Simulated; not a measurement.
# Ru6MnO8, r2SCAN: a self-consistent calculation at fixed positions

Program: an electronic-structure code (development build), plane waves with its own PAW datasets. The cell is a known structure type with other elements put in, at an estimated volume. It was generated, and needn't be a real material.

## Input

Lengths are in Å, energies in eV and positions fractional. Keys for the starting density, mixing and convergence are left out.

```yaml
crystal:
  lattice:
    - [0.0, 4.340365, 4.340365]
    - [4.340365, 0.0, 4.340365]
    - [4.340365, 4.340365, 0.0]
  atoms:
    - { symbol: Ru, position: [0.5, 0.0, 0.0] }
    - { symbol: Ru, position: [0.5, 0.0, 0.5] }
    - { symbol: Ru, position: [0.0, 0.5, 0.5] }
    - { symbol: Ru, position: [0.0, 0.5, 0.0] }
    - { symbol: Ru, position: [0.5, 0.5, 0.0] }
    - { symbol: Ru, position: [0.0, 0.0, 0.5] }
    - { symbol: Mn, position: [0.0, 0.0, 0.0] }
    - { symbol: O, position: [0.25, 0.25, 0.25] }
    - { symbol: O, position: [0.75, 0.75, 0.75] }
    - { symbol: O, position: [0.769, 0.231, 0.231] }
    - { symbol: O, position: [0.231, 0.769, 0.231] }
    - { symbol: O, position: [0.231, 0.769, 0.769] }
    - { symbol: O, position: [0.769, 0.231, 0.769] }
    - { symbol: O, position: [0.231, 0.231, 0.769] }
    - { symbol: O, position: [0.769, 0.769, 0.231] }
kpoints:
  mp_grid: { grid: [4, 4, 4], shift: [0.0, 0.0, 0.0] }
magnetization:
  spin_polarized: false
scf:
  occupations: { method: fermi_dirac }
  lower_state_search: "off"
hamiltonian:
  pseudopotentials: { kind: paw }
  xc: r2scan
basis:
  ecutwfc: 500
```

## Result

- Free energy: -43779.6376 eV per cell, -2918.6425 eV per atom (its zero depends on the PAW datasets)
- Energy extrapolated to zero smearing: -43779.2446 eV per cell
- Valence electrons: 159
- k-points at the start of the run: 8
- Spin: not polarised

Electrons near each atom are the smooth valence density's integral over a sphere (radii in Å: Ru 1.40, Mn 1.40, O 0.95). The spheres may overlap, only waves up to 11 Å⁻¹ are summed, and the values aren't ionic charges.

| Atom | Electrons |
|---|---|
| Ru 1 | 15.11 |
| Ru 2 | 15.11 |
| Ru 3 | 15.11 |
| Ru 4 | 15.11 |
| Ru 5 | 15.11 |
| Ru 6 | 15.11 |
| Mn 7 | 15.29 |
| O 8 | 5.75 |
| O 9 | 5.75 |
| O 10 | 5.71 |
| O 11 | 5.71 |
| O 12 | 5.71 |
| O 13 | 5.71 |
| O 14 | 5.71 |
| O 15 | 5.71 |

Long-wave Fourier components of the smooth valence density, as its integral over the cell times exp(-iG·r), in electrons:

| h k l | d, Å | Re | Im |
|---|---|---|---|
| 0 0 1 | 5.012 | 16.6 | 0.00 |
| 0 1 0 | 5.012 | 16.6 | 0.00 |
| 1 0 0 | 5.012 | 16.6 | 0.00 |
| 1 1 1 | 5.012 | 16.6 | 0.00 |
| 0 1 1 | 4.340 | -11.8 | 0.00 |
| 1 0 1 | 4.340 | -11.8 | 0.00 |
| 1 1 0 | 4.340 | -11.8 | 0.00 |
| 0 1 -1 | 3.069 | -8.64 | 0.00 |
| 1 0 -1 | 3.069 | -8.64 | 0.00 |
| 1 1 2 | 3.069 | -8.64 | 0.00 |
| 1 2 1 | 3.069 | -8.64 | 0.00 |
| 1 -1 0 | 3.069 | -8.64 | 0.00 |
| 2 1 1 | 3.069 | -8.64 | 0.00 |
| 0 1 2 | 2.617 | 8.59 | 0.00 |

This state isn't known to be the ground state.
